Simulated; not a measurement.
# Gd4Ni4, r2SCAN: a self-consistent calculation at fixed positions

Program: an electronic-structure code (development build), plane waves with its own PAW datasets. The cell is a known structure type with other elements put in, then strained and with its atoms displaced. It was generated, and needn't be a real material.

## Input

Lengths are in Å, energies in eV and positions fractional. Keys for the starting density, mixing and convergence are left out.

```yaml
crystal:
  lattice:
    - [7.207591, -0.024634, 0.022665]
    - [-0.014519, 4.256059, 0.002041]
    - [0.017542, 0.00268, 5.603627]
  atoms:
    - { symbol: Gd, position: [0.165357, 0.227805, 0.112711] }
    - { symbol: Gd, position: [0.315791, 0.714096, 0.579008] }
    - { symbol: Gd, position: [0.65803, 0.207735, 0.327361] }
    - { symbol: Gd, position: [0.857328, 0.830921, 0.848579] }
    - { symbol: Ni, position: [0.045162, 0.206323, 0.596977] }
    - { symbol: Ni, position: [0.441429, 0.760878, 0.068542] }
    - { symbol: Ni, position: [0.533705, 0.266371, 0.867206] }
    - { symbol: Ni, position: [0.92077, 0.738287, 0.398956] }
kpoints:
  mp_grid: { grid: [3, 4, 3], shift: [0.5, 0.5, 0.0] }
magnetization:
  spin_polarized: false
scf:
  occupations: { method: fermi_dirac }
  lower_state_search: standard
hamiltonian:
  pseudopotentials: { kind: paw }
  xc: r2scan
basis:
  ecutwfc: 500
```

## Result

- Free energy: -60735.1771 eV per cell, -7591.8971 eV per atom (its zero depends on the PAW datasets)
- Energy extrapolated to zero smearing: -60734.8795 eV per cell
- Valence electrons: 144
- k-points at the start of the run: 18
- Spin: not polarised

Electrons near each atom are the smooth valence density's integral over a sphere (radii in Å: Gd 1.40, Ni 1.38). The spheres may overlap, only waves up to 11 Å⁻¹ are summed, and the values aren't ionic charges.

| Atom | Electrons |
|---|---|
| Gd 1 | 15.89 |
| Gd 2 | 15.85 |
| Gd 3 | 15.88 |
| Gd 4 | 15.99 |
| Ni 5 | 17.71 |
| Ni 6 | 17.62 |
| Ni 7 | 17.56 |
| Ni 8 | 17.64 |

Long-wave Fourier components of the smooth valence density, as its integral over the cell times exp(-iG·r), in electrons:

| h k l | d, Å | Re | Im |
|---|---|---|---|
| 1 0 0 | 7.207 | 1.72 | -1.74 |
| 0 0 1 | 5.604 | -0.83 | 1.36 |
| 1 0 1 | 4.437 | -27.0 | -0.89 |
| 1 0 -1 | 4.410 | -30.8 | -4.08 |
| 0 1 0 | 4.256 | 11.5 | -0.83 |
| 1 -1 0 | 3.676 | 8.05 | 3.91 |
| 1 1 0 | 3.654 | 6.75 | 8.08 |
| 2 0 0 | 3.604 | 23.3 | 7.37 |
| 0 1 1 | 3.391 | 5.15 | -3.34 |
| 0 1 -1 | 3.388 | 0.61 | -5.29 |
| 1 -1 1 | 3.077 | 8.53 | 9.93 |
| 1 -1 -1 | 3.070 | 9.73 | -8.57 |
| 1 1 1 | 3.066 | -13.5 | 4.16 |
| 1 1 -1 | 3.055 | -3.87 | -9.09 |

This state isn't known to be the ground state.
